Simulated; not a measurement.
# Ga8, PBE: a self-consistent calculation at fixed positions

Program: an electronic-structure code (development build), plane waves with its own PAW datasets. The cell is strained, with displaced atoms. It was generated, and needn't be a real material.

## Input

Lengths are in Å, energies in eV and positions fractional. Keys for the starting density, mixing and convergence are left out.

```yaml
crystal:
  lattice:
    - [2.152632, 3.934963, 4.527219]
    - [2.219775, -3.875321, -0.084063]
    - [2.31039, 3.829537, -4.516815]
  atoms:
    - { symbol: Ga, position: [0.111649, 0.819654, 0.03073] }
    - { symbol: Ga, position: [0.647488, 0.867119, 0.54081] }
    - { symbol: Ga, position: [0.463063, 0.629367, 0.839896] }
    - { symbol: Ga, position: [0.996819, 0.727266, 0.415093] }
    - { symbol: Ga, position: [0.383582, 0.103588, 0.47025] }
    - { symbol: Ga, position: [0.874344, 0.123687, 0.947097] }
    - { symbol: Ga, position: [0.001473, 0.341721, 0.636228] }
    - { symbol: Ga, position: [0.538599, 0.348509, 0.088879] }
kpoints:
  mp_grid: { grid: [3, 5, 3], shift: [0.0, 0.0, 0.0] }
magnetization:
  spin_polarized: false
scf:
  occupations: { method: tetrahedron }
  lower_state_search: "off"
hamiltonian:
  pseudopotentials: { kind: paw }
  xc: pbe
basis:
  ecutwfc: 420
```

## Result

- Free energy: -30263.0104 eV per cell, -3782.8763 eV per atom (its zero depends on the PAW datasets)
- Valence electrons: 104
- k-points at the start of the run: 23
- Spin: not polarised

Electrons near each atom are the smooth valence density's integral over a sphere (radii in Å: Ga 1.40). The spheres may overlap, only waves up to 11 Å⁻¹ are summed, and the values aren't ionic charges.

| Atom | Electrons |
|---|---|
| Ga 1 | 12.01 |
| Ga 2 | 12.26 |
| Ga 3 | 12.10 |
| Ga 4 | 12.15 |
| Ga 5 | 12.07 |
| Ga 6 | 12.14 |
| Ga 7 | 12.22 |
| Ga 8 | 11.89 |

Long-wave Fourier components of the smooth valence density, as its integral over the cell times exp(-iG·r), in electrons:

| h k l | d, Å | Re | Im |
|---|---|---|---|
| 0 0 1 | 5.931 | -1.83 | 8.86 |
| 1 0 0 | 5.821 | 2.07 | 2.52 |
| 1 0 -1 | 4.519 | 2.27 | -0.20 |
| 1 -1 0 | 4.063 | -0.48 | -1.84 |
| 0 1 -1 | 3.943 | -9.43 | -0.62 |
| 1 -1 1 | 3.878 | -25.8 | 0.10 |
| 1 0 1 | 3.865 | -4.87 | -0.02 |
| 0 1 0 | 3.853 | 6.65 | 4.15 |
| 1 -1 -1 | 2.995 | 37.2 | -0.28 |
| 2 -1 0 | 2.977 | -36.1 | 3.94 |
| 0 0 2 | 2.965 | 34.9 | 0.08 |
| 2 0 0 | 2.910 | 33.6 | 0.42 |
| 0 1 -2 | 2.910 | 36.1 | -2.25 |
| 1 1 -1 | 2.873 | 30.0 | 2.76 |

This state isn't known to be the ground state.
